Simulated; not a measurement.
# PtHf2, a composed functional: a self-consistent calculation at fixed positions

Program: an electronic-structure code (development build), plane waves with its own PAW datasets. The cell is a known structure type with other elements put in, at an estimated volume. It was generated, and needn't be a real material.

## Input

Lengths are in Å, energies in eV and positions fractional. Keys for the starting density, mixing and convergence are left out.

```yaml
crystal:
  lattice:
    - [0.0, 3.305557, 0.0]
    - [3.305557, 0.0, 0.0]
    - [1.652779, 1.652779, -5.623311]
  atoms:
    - { symbol: Pt, position: [0.0, 0.0, 0.0] }
    - { symbol: Hf, position: [0.33, 0.33, 0.34] }
    - { symbol: Hf, position: [0.67, 0.67, 0.66] }
kpoints:
  mp_grid: { grid: [6, 6, 3], shift: [0.0, 0.0, 0.5] }
magnetization:
  spin_polarized: false
scf:
  occupations: { method: fermi_dirac }
  lower_state_search: "off"
hamiltonian:
  pseudopotentials: { kind: paw }
  xc:
    exchange: { pbe: { weight: 1.0, kappa: 1.291, mu: 0.195 } }
    correlation: lyp
basis:
  ecutwfc: 420
```

## Result

- Free energy: -43846.2753 eV per cell, -14615.4251 eV per atom (its zero depends on the PAW datasets)
- Energy extrapolated to zero smearing: -43846.2492 eV per cell
- Valence electrons: 70
- k-points at the start of the run: 34
- Spin: not polarised

Electrons near each atom are the smooth valence density's integral over a sphere (radii in Å: Pt 1.40, Hf 1.40). The spheres may overlap, only waves up to 11 Å⁻¹ are summed, and the values aren't ionic charges.

| Atom | Electrons |
|---|---|
| Pt 1 | 16.92 |
| Hf 2 | 24.02 |
| Hf 3 | 24.02 |

Long-wave Fourier components of the smooth valence density, as the integral over the cell of the density times exp(-iG·r), in electrons:

| h k l | d, Å | Re | Im |
|---|---|---|---|
| 0 0 1 | 5.623 | -9.01 | 0.00 |
| 0 1 0 | 3.171 | -5.86 | 0.00 |
| 0 1 1 | 3.171 | -5.87 | 0.00 |
| 1 0 0 | 3.171 | -5.86 | 0.00 |
| 1 0 1 | 3.171 | -5.87 | 0.00 |
| 0 0 2 | 2.812 | -3.81 | 0.00 |
| 0 1 2 | 2.479 | 38.8 | 0.00 |
| 0 1 -1 | 2.479 | 38.8 | 0.00 |
| 1 0 2 | 2.479 | 38.8 | 0.00 |
| 1 0 -1 | 2.479 | 38.8 | 0.00 |
| 1 -1 0 | 2.337 | 36.5 | 0.00 |
| 1 1 1 | 2.337 | 36.5 | 0.00 |
| 1 1 0 | 2.158 | -6.86 | 0.00 |
| 1 1 2 | 2.158 | -6.86 | 0.00 |

This state isn't known to be the ground state.
